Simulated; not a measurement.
# CdO6Sr2, r2SCAN: a self-consistent calculation at fixed positions

Program: an electronic-structure code (development build), plane waves with its own PAW datasets. The cell is a crystal's, with a point defect. It was generated, and needn't be a real material.

## Input

Lengths are in Å, energies in eV and positions fractional. Keys for the starting density, mixing and convergence are left out.

```yaml
crystal:
  lattice:
    - [-0.198441, 4.041047, 4.039244]
    - [4.140286, -0.105146, 3.945948]
    - [4.054517, 3.861983, -0.019377]
  atoms:
    - { symbol: Cd, position: [0.498766, 0.479364, 0.515521] }
    - { symbol: O, position: [0.734368, 0.267709, 0.27541] }
    - { symbol: O, position: [0.268652, 0.739577, 0.281864] }
    - { symbol: O, position: [0.267658, 0.726539, 0.737813] }
    - { symbol: O, position: [0.710425, 0.275156, 0.730046] }
    - { symbol: O, position: [0.252753, 0.26478, 0.731325] }
    - { symbol: O, position: [0.731453, 0.71452, 0.283515] }
    - { symbol: Sr, position: [0.255376, 0.245511, 0.255128] }
    - { symbol: Sr, position: [0.738505, 0.758346, 0.748615] }
kpoints:
  mp_grid: { grid: [4, 4, 4], shift: [0.5, 0.5, 0.5] }
magnetization:
  spin_polarized: false
scf:
  occupations: { method: fermi_dirac }
  lower_state_search: "off"
hamiltonian:
  pseudopotentials: { kind: paw }
  xc: r2scan
total_charge: -1
basis:
  ecutwfc: 500
```

## Result

- Free energy: -18774.3948 eV per cell, -2086.0439 eV per atom (its zero depends on the PAW datasets)
- Energy extrapolated to zero smearing: -18774.2995 eV per cell
- Valence electrons: 77
- k-points at the start of the run: 32
- Spin: not polarised

Electrons near each atom are the smooth valence density's integral over a sphere (radii in Å: Cd 1.40, O 0.95, Sr 1.40). The spheres may overlap, only waves up to 11 Å⁻¹ are summed, and the values aren't ionic charges.

| Atom | Electrons |
|---|---|
| Cd 1 | 21.09 |
| O 2 | 5.62 |
| O 3 | 5.62 |
| O 4 | 5.58 |
| O 5 | 5.79 |
| O 6 | 5.64 |
| O 7 | 5.62 |
| Sr 8 | 7.98 |
| Sr 9 | 7.98 |

Long-wave Fourier components of the smooth valence density, as its integral over the cell times exp(-iG·r), in electrons:

| h k l | d, Å | Re | Im |
|---|---|---|---|
| 1 0 0 | 4.871 | -21.2 | -0.31 |
| 0 1 0 | 4.725 | -20.0 | -2.22 |
| 0 0 1 | 4.597 | -21.2 | 1.79 |
| 1 1 1 | 4.572 | -20.4 | -0.61 |
| 0 1 1 | 4.188 | 13.9 | 0.36 |
| 1 1 0 | 4.001 | 13.7 | 1.20 |
| 1 0 1 | 3.997 | 14.1 | -2.23 |
| 1 -1 0 | 2.996 | 13.9 | -2.22 |
| 1 0 -1 | 2.932 | 13.5 | 1.43 |
| 1 2 1 | 2.855 | 13.0 | 0.44 |
| 2 1 1 | 2.852 | 13.5 | -0.98 |
| 0 1 -1 | 2.804 | 12.9 | 2.53 |
| 1 1 2 | 2.797 | 13.3 | 0.36 |
| 1 -1 -1 | 2.578 | -10.1 | 0.15 |

This state isn't known to be the ground state.
